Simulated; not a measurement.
# Ga12P11, PBE: a self-consistent calculation at fixed positions

Program: an electronic-structure code (development build), plane waves with its own PAW datasets. The cell is a crystal's, with a point defect. It was generated, and needn't be a real material.

## Input

Lengths are in Å, energies in eV and positions fractional. Keys for the starting density, mixing and convergence are left out.

```yaml
crystal:
  lattice:
    - [0.0, 5.48364988, 5.48364988]
    - [5.48364988, 0.0, 5.48364988]
    - [8.22547481, 8.22547481, 0.0]
  atoms:
    - { symbol: Ga, position: [0.0, 0.0, 0.0] }
    - { symbol: Ga, position: [0.0, 0.0, 0.333333333] }
    - { symbol: Ga, position: [0.0, 0.0, 0.666666667] }
    - { symbol: Ga, position: [0.0, 0.5, 0.0] }
    - { symbol: Ga, position: [0.0, 0.5, 0.333333333] }
    - { symbol: Ga, position: [0.0, 0.5, 0.666666667], spin: 0.25 }
    - { symbol: Ga, position: [0.5, 0.0, 0.0] }
    - { symbol: Ga, position: [0.5, 0.0, 0.333333333] }
    - { symbol: Ga, position: [0.5, 0.0, 0.666666667], spin: 0.25 }
    - { symbol: Ga, position: [0.5, 0.5, 0.0], spin: 0.25 }
    - { symbol: Ga, position: [0.5, 0.5, 0.333333333] }
    - { symbol: Ga, position: [0.5, 0.5, 0.666666667], spin: 0.25 }
    - { symbol: P, position: [0.125, 0.125, 0.083333333] }
    - { symbol: P, position: [0.125, 0.125, 0.416666667] }
    - { symbol: P, position: [0.125, 0.125, 0.75] }
    - { symbol: P, position: [0.125, 0.625, 0.083333333] }
    - { symbol: P, position: [0.125, 0.625, 0.416666667] }
    - { symbol: P, position: [0.125, 0.625, 0.75] }
    - { symbol: P, position: [0.625, 0.125, 0.083333333] }
    - { symbol: P, position: [0.625, 0.125, 0.416666667] }
    - { symbol: P, position: [0.625, 0.125, 0.75] }
    - { symbol: P, position: [0.625, 0.625, 0.083333333] }
    - { symbol: P, position: [0.625, 0.625, 0.416666667] }
kpoints:
  mp_grid: { grid: [3, 3, 2], shift: [0.5, 0.5, 0.0] }
magnetization:
  spin_polarized: true
scf:
  occupations: { method: fermi_dirac }
hamiltonian:
  pseudopotentials: { kind: paw }
  xc: pbe
basis:
  ecutwfc: 420
total_charge: 2
```

## Result

- Free energy: -53729.1252 eV per cell, -2336.0489 eV per atom (its zero depends on the PAW datasets)
- Energy extrapolated to zero smearing: -53729.0387 eV per cell
- Valence electrons: 209
- k-points at the start of the run: 8
- Spin: collinear, with every site's spin moment under 0.01 μB

Electrons near each atom are the smooth valence density's integral over a sphere (radii in Å: Ga 1.40, P 1.39). The spheres may overlap, only waves up to 11 Å⁻¹ are summed, and the values aren't ionic charges.

| Atom | Electrons |
|---|---|
| Ga 1 | 12.24 |
| Ga 2 | 12.24 |
| Ga 3 | 12.24 |
| Ga 4 | 12.24 |
| Ga 5 | 12.24 |
| Ga 6 | 12.01 |
| Ga 7 | 12.24 |
| Ga 8 | 12.24 |
| Ga 9 | 12.01 |
| Ga 10 | 12.01 |
| Ga 11 | 12.23 |
| Ga 12 | 12.01 |
| P 13 | 4.58 |
| P 14 | 4.58 |
| P 15 | 4.57 |
| P 16 | 4.57 |
| P 17 | 4.57 |
| P 18 | 4.57 |
| P 19 | 4.57 |
| P 20 | 4.57 |
| P 21 | 4.57 |
| P 22 | 4.56 |
| P 23 | 4.56 |

Long-wave Fourier components of the smooth valence density, as its integral over the cell times exp(-iG·r), in electrons:

| h k l | d, Å | Re | Im |
|---|---|---|---|
| 0 0 1 | 9.498 | 0.01 | -4.61 |
| 1 1 1 | 6.716 | -4.19 | 0.02 |
| 0 1 0 | 6.332 | 2.99 | -2.91 |
| 1 0 0 | 6.332 | 2.99 | -2.91 |
| 0 1 1 | 6.332 | 2.86 | 2.86 |
| 1 0 1 | 6.332 | 2.86 | 2.86 |
| 1 1 0 | 5.484 | -0.01 | 3.78 |
| 1 1 2 | 5.484 | -0.05 | -3.81 |
| 0 0 2 | 4.749 | 3.53 | 0.09 |
| 0 1 -1 | 4.607 | -2.33 | -2.37 |
| 1 0 -1 | 4.607 | -2.33 | -2.37 |
| 0 1 2 | 4.607 | -2.34 | 2.35 |
| 1 0 2 | 4.607 | -2.34 | 2.35 |
| 1 -1 0 | 3.877 | -2.81 | 0.00 |

This state isn't known to be the ground state.
